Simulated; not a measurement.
# Ba2MnTeO6, PBE +U: a self-consistent calculation at fixed positions

Program: an electronic-structure code (development build), plane waves with its own PAW datasets. The cell matches entry 4003663 of the Crystallography Open Database, at 1.047 times its volume per atom.

## Input

Lengths are in Å, energies in eV and positions fractional. Keys for the starting density, mixing and convergence are left out.

```yaml
crystal:
  lattice:
    - [0.0, 4.16655252, 4.16655252]
    - [4.16655252, 0.0, 4.16655252]
    - [4.16655252, 4.16655252, 0.0]
  atoms:
    - { symbol: Ba, position: [0.25, 0.25, 0.25] }
    - { symbol: Ba, position: [0.75, 0.75, 0.75] }
    - { symbol: Mn, position: [0.0, 0.0, 0.0] }
    - { symbol: Te, position: [0.5, 0.5, 0.5] }
    - { symbol: O, position: [0.73545, 0.26455, 0.26455] }
    - { symbol: O, position: [0.26455, 0.73545, 0.26455] }
    - { symbol: O, position: [0.26455, 0.73545, 0.73545] }
    - { symbol: O, position: [0.73545, 0.26455, 0.73545] }
    - { symbol: O, position: [0.26455, 0.26455, 0.73545] }
    - { symbol: O, position: [0.73545, 0.73545, 0.26455] }
kpoints:
  mp_grid: { grid: [4, 4, 4], shift: [0.0, 0.0, 0.0] }
magnetization:
  spin_polarized: true
scf:
  occupations: { method: methfessel_paxton, width: 0.1366 }
hamiltonian:
  pseudopotentials: { kind: paw }
  xc: pbe
  hubbard:
    projectors: all-electron-ortho-atomic
    sites: [{ species: Mn, l: d, u: 5.67, j: 0.61 }]
basis:
  ecutwfc: 420
```

## Result

- Free energy: -26186.5794 eV per cell, -2618.6579 eV per atom (its zero depends on the PAW datasets)
- Energy extrapolated to zero smearing: -26186.5794 eV per cell
- Valence electrons: 87
- k-points at the start of the run: 8
- Spin: collinear
- Total spin moment of the cell: about 5.0 μB

Electrons near each atom are the smooth valence density's integral over a sphere (radii in Å: Ba 1.40, Mn 1.40, Te 1.40, O 0.95). The spheres may overlap, only waves up to 11 Å⁻¹ are summed, and the values aren't ionic charges. The spin moments are the program's own, from other spheres that don't overlap.

| Atom | Electrons | Spin moment, μB |
|---|---|---|
| Ba 1 | 7.37 | 0.00 |
| Ba 2 | 7.37 | 0.00 |
| Mn 3 | 13.97 | 4.28 |
| Te 4 | 15.07 | 0.02 |
| O 5 | 5.71 | 0.02 |
| O 6 | 5.71 | 0.02 |
| O 7 | 5.71 | 0.02 |
| O 8 | 5.71 | 0.02 |
| O 9 | 5.71 | 0.02 |
| O 10 | 5.71 | 0.02 |

Eigenvalues of the Hubbard occupation matrices (spin up; spin down):

- Mn 3 3d: 0.98 0.98 1.00 1.00 1.00; 0.03 0.03 0.03 0.07 0.07

Long-wave Fourier components of the smooth valence density, as its integral over the cell times exp(-iG·r), in electrons:

| h k l | d, Å | Re | Im |
|---|---|---|---|
| 0 0 1 | 4.811 | -2.74 | 0.00 |
| 0 1 0 | 4.811 | -2.74 | 0.00 |
| 1 0 0 | 4.811 | -2.74 | 0.00 |
| 1 1 1 | 4.811 | -2.74 | 0.00 |
| 0 1 1 | 4.167 | 23.1 | 0.00 |
| 1 0 1 | 4.167 | 23.1 | 0.00 |
| 1 1 0 | 4.167 | 23.1 | 0.00 |
| 0 1 -1 | 2.946 | 17.1 | 0.00 |
| 1 0 -1 | 2.946 | 17.1 | 0.00 |
| 1 1 2 | 2.946 | 17.1 | 0.00 |
| 1 2 1 | 2.946 | 17.1 | 0.00 |
| 1 -1 0 | 2.946 | 17.1 | 0.00 |
| 2 1 1 | 2.946 | 17.1 | 0.00 |
| 0 1 2 | 2.513 | 2.11 | 0.00 |

This state isn't known to be the ground state.
